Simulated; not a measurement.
# Mg6Se6Bi2C2F8, revPBE: a self-consistent calculation at fixed positions

Program: an electronic-structure code (development build), plane waves with its own PAW datasets. The cell is a stack of two films. It was generated, and needn't be a real material.

## Input

Lengths are in Å, energies in eV and positions fractional. Keys for the starting density, mixing and convergence are left out.

```yaml
crystal:
  lattice:
    - [7.197851, -0.032342, -0.085174]
    - [0.021074, -4.686485, 0.053687]
    - [-0.199783, -0.19326, 17.151785]
  atoms:
    - { symbol: Mg, position: [0.177556, 0.123538, 0.068798] }
    - { symbol: Mg, position: [0.184027, 0.616869, 0.278186] }
    - { symbol: Mg, position: [0.178368, 0.118866, 0.488483] }
    - { symbol: Mg, position: [0.682083, 0.616695, 0.139399] }
    - { symbol: Mg, position: [0.678344, 0.118728, 0.3486] }
    - { symbol: Mg, position: [0.675958, 0.614493, 0.556738] }
    - { symbol: Se, position: [0.551117, 0.110512, 0.070388] }
    - { symbol: Se, position: [0.547477, 0.621403, 0.278166] }
    - { symbol: Se, position: [0.549817, 0.116937, 0.485808] }
    - { symbol: Se, position: [0.051051, 0.625644, 0.140035] }
    - { symbol: Se, position: [0.054042, 0.113248, 0.347462] }
    - { symbol: Se, position: [0.051857, 0.617439, 0.554671] }
    - { symbol: Bi, position: [0.476077, 0.384422, 0.712862] }
    - { symbol: Bi, position: [0.978792, 0.031878, 0.913714] }
    - { symbol: C, position: [0.978144, 0.599097, 0.754916] }
    - { symbol: C, position: [0.477489, 0.816622, 0.872357] }
    - { symbol: F, position: [0.97413, 0.911575, 0.731156] }
    - { symbol: F, position: [0.479324, 0.503486, 0.895242] }
    - { symbol: F, position: [0.475617, 0.821665, 0.7735] }
    - { symbol: F, position: [0.983041, 0.597137, 0.852186] }
    - { symbol: F, position: [0.806753, 0.449714, 0.714645] }
    - { symbol: F, position: [0.303186, 0.962934, 0.913677] }
    - { symbol: F, position: [0.647686, 0.96366, 0.912706] }
    - { symbol: F, position: [0.146205, 0.449677, 0.713148] }
kpoints:
  mp_grid: { grid: [3, 4, 1], shift: [0.0, 0.5, 0.5] }
magnetization:
  spin_polarized: false
scf:
  occupations: { method: methfessel_paxton, width: 0.0459 }
  lower_state_search: "off"
hamiltonian:
  pseudopotentials: { kind: paw }
  xc: revpbe
total_charge: 1
basis:
  ecutwfc: 420
```

## Result

- Free energy: -76194.0107 eV per cell, -3174.7504 eV per atom (its zero depends on the PAW datasets)
- Energy extrapolated to zero smearing: -76194.0106 eV per cell
- Valence electrons: 249
- k-points at the start of the run: 6
- Spin: not polarised

Electrons near each atom are the smooth valence density's integral over a sphere (radii in Å: Mg 1.40, Se 1.40, Bi 1.40, C 1.06, F 0.96). The spheres may overlap, only waves up to 11 Å⁻¹ are summed, and the values aren't ionic charges.

| Atom | Electrons |
|---|---|
| Mg 1 | 8.71 |
| Mg 2 | 8.82 |
| Mg 3 | 8.80 |
| Mg 4 | 8.79 |
| Mg 5 | 8.77 |
| Mg 6 | 8.68 |
| Se 7 | 14.91 |
| Se 8 | 15.06 |
| Se 9 | 15.04 |
| Se 10 | 15.04 |
| Se 11 | 15.04 |
| Se 12 | 14.92 |
| Bi 13 | 12.59 |
| Bi 14 | 12.62 |
| C 15 | 3.79 |
| C 16 | 3.76 |
| F 17 | 6.67 |
| F 18 | 6.67 |
| F 19 | 6.65 |
| F 20 | 6.66 |
| F 21 | 6.69 |
| F 22 | 6.67 |
| F 23 | 6.68 |
| F 24 | 6.67 |

Long-wave Fourier components of the smooth valence density, as its integral over the cell times exp(-iG·r), in electrons:

| h k l | d, Å | Re | Im |
|---|---|---|---|
| 0 0 1 | 17.145 | 1.18 | 2.53 |
| 0 0 2 | 8.572 | -5.64 | 6.11 |
| 1 0 0 | 7.196 | -0.17 | -1.23 |
| 1 0 -1 | 6.692 | -2.99 | -3.78 |
| 1 0 1 | 6.580 | -5.06 | 0.81 |
| 0 0 3 | 5.715 | -11.8 | -4.68 |
| 1 0 -2 | 5.577 | -4.52 | 1.93 |
| 1 0 2 | 5.449 | -0.95 | -4.40 |
| 0 1 0 | 4.685 | -0.71 | 7.39 |
| 0 1 1 | 4.546 | 11.4 | 2.45 |
| 1 0 -3 | 4.528 | -2.04 | -5.11 |
| 0 1 -1 | 4.494 | 16.4 | 19.2 |
| 1 0 3 | 4.425 | -2.61 | 3.11 |
| 0 0 4 | 4.286 | 0.69 | -19.1 |

This state isn't known to be the ground state.
